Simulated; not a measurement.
# Cd3Br, a composed functional: a self-consistent calculation at fixed positions

Program: an electronic-structure code (development build), plane waves with its own PAW datasets. The cell is a known structure type with other elements put in, at an estimated volume, with no exact symmetry. It was generated, and needn't be a real material.

## Input

Lengths are in Å, energies in eV and positions fractional. Keys for the starting density, mixing and convergence are left out.

```yaml
crystal:
  lattice:
    - [4.5111504, 0.01086445, 0.00823283]
    - [0.01086445, 4.52322563, 0.00931674]
    - [0.00823283, 0.00931674, 4.52500575]
  atoms:
    - { symbol: Cd, position: [0.989778, 0.491929, 0.499703] }
    - { symbol: Cd, position: [0.50216, 0.991314, 0.499041] }
    - { symbol: Cd, position: [0.503927, 0.500482, 0.983926] }
    - { symbol: Br, position: [0.007333, 0.001706, 0.993856] }
kpoints:
  mp_grid: { grid: [4, 4, 4], shift: [0.5, 0.0, 0.0] }
magnetization:
  spin_polarized: false
scf:
  occupations: { method: methfessel_paxton, width: 0.0485 }
  lower_state_search: "off"
hamiltonian:
  pseudopotentials: { kind: paw }
  xc:
    exchange: { pbe: { weight: 1.0, kappa: 0.935, mu: 0.1073 } }
    correlation: { pbe: { weight: 1.0, beta: 0.0836 } }
basis:
  ecutwfc: 420
```

## Result

- Free energy: -27183.6544 eV per cell, -6795.9136 eV per atom (its zero depends on the PAW datasets)
- Energy extrapolated to zero smearing: -27183.6541 eV per cell
- Valence electrons: 67
- k-points at the start of the run: 32
- Spin: not polarised

Electrons near each atom are the smooth valence density's integral over a sphere (radii in Å: Cd 1.40, Br 1.40). The spheres may overlap, only waves up to 11 Å⁻¹ are summed, and the values aren't ionic charges.

| Atom | Electrons |
|---|---|
| Cd 1 | 18.62 |
| Cd 2 | 18.65 |
| Cd 3 | 18.65 |
| Br 4 | 5.99 |

Long-wave Fourier components of the smooth valence density, as its integral over the cell times exp(-iG·r), in electrons:

| h k l | d, Å | Re | Im |
|---|---|---|---|
| 0 0 1 | 4.525 | -11.9 | 1.71 |
| 0 1 0 | 4.523 | -11.8 | 0.07 |
| 1 0 0 | 4.511 | -11.9 | 1.48 |
| 0 1 1 | 3.206 | -10.8 | -1.40 |
| 1 1 0 | 3.202 | -10.7 | -2.75 |
| 1 0 1 | 3.200 | -10.7 | -2.13 |
| 0 1 -1 | 3.192 | -10.7 | 1.30 |
| 1 0 -1 | 3.189 | -10.6 | 0.34 |
| 1 -1 0 | 3.186 | -10.7 | 0.34 |
| 1 1 1 | 2.620 | 38.4 | 2.83 |
| 1 1 -1 | 2.607 | 38.1 | 0.03 |
| 1 -1 -1 | 2.606 | 38.2 | -2.39 |
| 1 -1 1 | 2.605 | 38.2 | 0.40 |
| 0 0 2 | 2.263 | 32.9 | 2.39 |

This state isn't known to be the ground state.
